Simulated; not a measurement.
# NBa2H, PBE: a self-consistent calculation at fixed positions

Program: an electronic-structure code (development build), plane waves with its own PAW datasets. The cell is a crystal's, with a point defect. It was generated, and needn't be a real material.

## Input

Lengths are in Å, energies in eV and positions fractional. Keys for the starting density, mixing and convergence are left out.

```yaml
crystal:
  lattice:
    - [4.134494, 0.035012, -0.019518]
    - [-2.036925, 3.421966, 0.038458]
    - [-0.053331, -2.236752, 6.791873]
  atoms:
    - { symbol: "N", position: [0.511007, 0.007599, 0.502369] }
    - { symbol: Ba, position: [0.244858, 0.485199, 0.727794] }
    - { symbol: H, position: [0.740585, 0.494014, 0.280432] }
    - { symbol: Ba, position: [0.00971, 0.022305, 0.999702] }
kpoints:
  mp_grid: { grid: [5, 6, 3], shift: [0.5, 0.5, 0.0] }
magnetization:
  spin_polarized: false
scf:
  occupations: { method: fermi_dirac }
  lower_state_search: "off"
hamiltonian:
  pseudopotentials: { kind: paw }
  xc: pbe
basis:
  ecutwfc: 420
```

## Result

- Free energy: -12293.8010 eV per cell, -3073.4503 eV per atom (its zero depends on the PAW datasets)
- Energy extrapolated to zero smearing: -12293.7312 eV per cell
- Valence electrons: 26
- k-points at the start of the run: 45
- Spin: not polarised

Electrons near each atom are the smooth valence density's integral over a sphere (radii in Å: N 1.02, Ba 1.40, H 0.66). The spheres may overlap, only waves up to 11 Å⁻¹ are summed, and the values aren't ionic charges.

| Atom | Electrons |
|---|---|
| N 1 | 4.33 |
| Ba 2 | 7.60 |
| H 3 | 0.49 |
| Ba 4 | 7.56 |

Long-wave Fourier components of the smooth valence density, as its integral over the cell times exp(-iG·r), in electrons:

| h k l | d, Å | Re | Im |
|---|---|---|---|
| 0 0 1 | 6.810 | 1.70 | 6.89 |
| 1 0 0 | 3.517 | 0.61 | -3.56 |
| 1 -1 0 | 3.475 | 0.73 | 3.91 |
| 0 0 2 | 3.405 | 3.14 | -0.79 |
| 0 1 -1 | 3.382 | 0.63 | 2.85 |
| 1 0 -1 | 3.370 | 2.91 | -0.20 |
| 1 -1 1 | 3.308 | 2.84 | -0.01 |
| 0 1 0 | 3.276 | 2.80 | -1.17 |
| 1 0 1 | 2.927 | 10.4 | 0.00 |
| 1 -1 -1 | 2.919 | 10.3 | -0.27 |
| 0 1 -2 | 2.831 | 9.73 | -0.75 |
| 1 0 -2 | 2.688 | 0.54 | 1.96 |
| 0 1 1 | 2.653 | 0.30 | -2.14 |
| 1 -1 2 | 2.643 | 0.35 | -1.57 |

This state isn't known to be the ground state.
